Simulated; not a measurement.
# Y2C2O6, r2SCAN: a self-consistent calculation at fixed positions

Program: an electronic-structure code (development build), plane waves with its own PAW datasets. The cell is a known structure type with other elements put in, at an estimated volume. It was generated, and needn't be a real material.

## Input

Lengths are in Å, energies in eV and positions fractional. Keys for the starting density, mixing and convergence are left out.

```yaml
crystal:
  lattice:
    - [2.48056, 4.296454, 0.0]
    - [-2.48056, 4.296454, 0.0]
    - [-2.48056, 1.432148, 5.476891]
  atoms:
    - { symbol: "Y", position: [0.0, 0.0, 0.0] }
    - { symbol: "Y", position: [0.5, 0.0, 0.5] }
    - { symbol: C, position: [0.25, 0.5, 0.75] }
    - { symbol: C, position: [0.75, 0.5, 0.25] }
    - { symbol: O, position: [0.51, 0.24, 0.75] }
    - { symbol: O, position: [0.25, 0.76, 0.75] }
    - { symbol: O, position: [0.99, 0.5, 0.75] }
    - { symbol: O, position: [0.49, 0.76, 0.25] }
    - { symbol: O, position: [0.75, 0.24, 0.25] }
    - { symbol: O, position: [0.01, 0.5, 0.25] }
kpoints:
  mp_grid: { grid: [4, 5, 4], shift: [0.5, 0.0, 0.0] }
magnetization:
  spin_polarized: false
scf:
  occupations: { method: methfessel_paxton, width: 0.2905 }
  lower_state_search: "off"
hamiltonian:
  pseudopotentials: { kind: paw }
  xc: r2scan
basis:
  ecutwfc: 500
```

## Result

- Free energy: -11639.1564 eV per cell, -1163.9156 eV per atom (its zero depends on the PAW datasets)
- Energy extrapolated to zero smearing: -11639.1496 eV per cell
- Valence electrons: 66
- k-points at the start of the run: 40
- Spin: not polarised

Electrons near each atom are the smooth valence density's integral over a sphere (radii in Å: Y 1.40, C 1.06, O 0.95). The spheres may overlap, only waves up to 11 Å⁻¹ are summed, and the values aren't ionic charges.

| Atom | Electrons |
|---|---|
| Y 1 | 8.97 |
| Y 2 | 8.97 |
| C 3 | 6.00 |
| C 4 | 6.00 |
| O 5 | 6.04 |
| O 6 | 6.04 |
| O 7 | 6.04 |
| O 8 | 6.04 |
| O 9 | 6.04 |
| O 10 | 6.04 |

Long-wave Fourier components of the smooth valence density, as its integral over the cell times exp(-iG·r), in electrons:

| h k l | d, Å | Re | Im |
|---|---|---|---|
| 0 1 0 | 3.807 | -0.71 | 0.00 |
| 1 0 -1 | 3.807 | -0.71 | 0.00 |
| 1 1 1 | 3.807 | -0.71 | 0.00 |
| 0 1 2 | 2.969 | 22.2 | 0.00 |
| 1 0 1 | 2.969 | 22.2 | 0.00 |
| 1 1 -1 | 2.969 | 22.2 | 0.00 |
| 0 0 2 | 2.738 | -19.4 | 0.00 |
| 1 -1 -1 | 2.481 | 2.78 | 0.00 |
| 1 2 1 | 2.481 | 2.78 | 0.00 |
| 2 1 0 | 2.481 | 2.78 | 0.00 |
| 1 -1 0 | 2.260 | -15.2 | 0.00 |
| 1 -1 -2 | 2.260 | 15.2 | 0.00 |
| 1 2 0 | 2.260 | 15.2 | 0.00 |
| 1 2 2 | 2.260 | -15.2 | 0.00 |

This state isn't known to be the ground state.
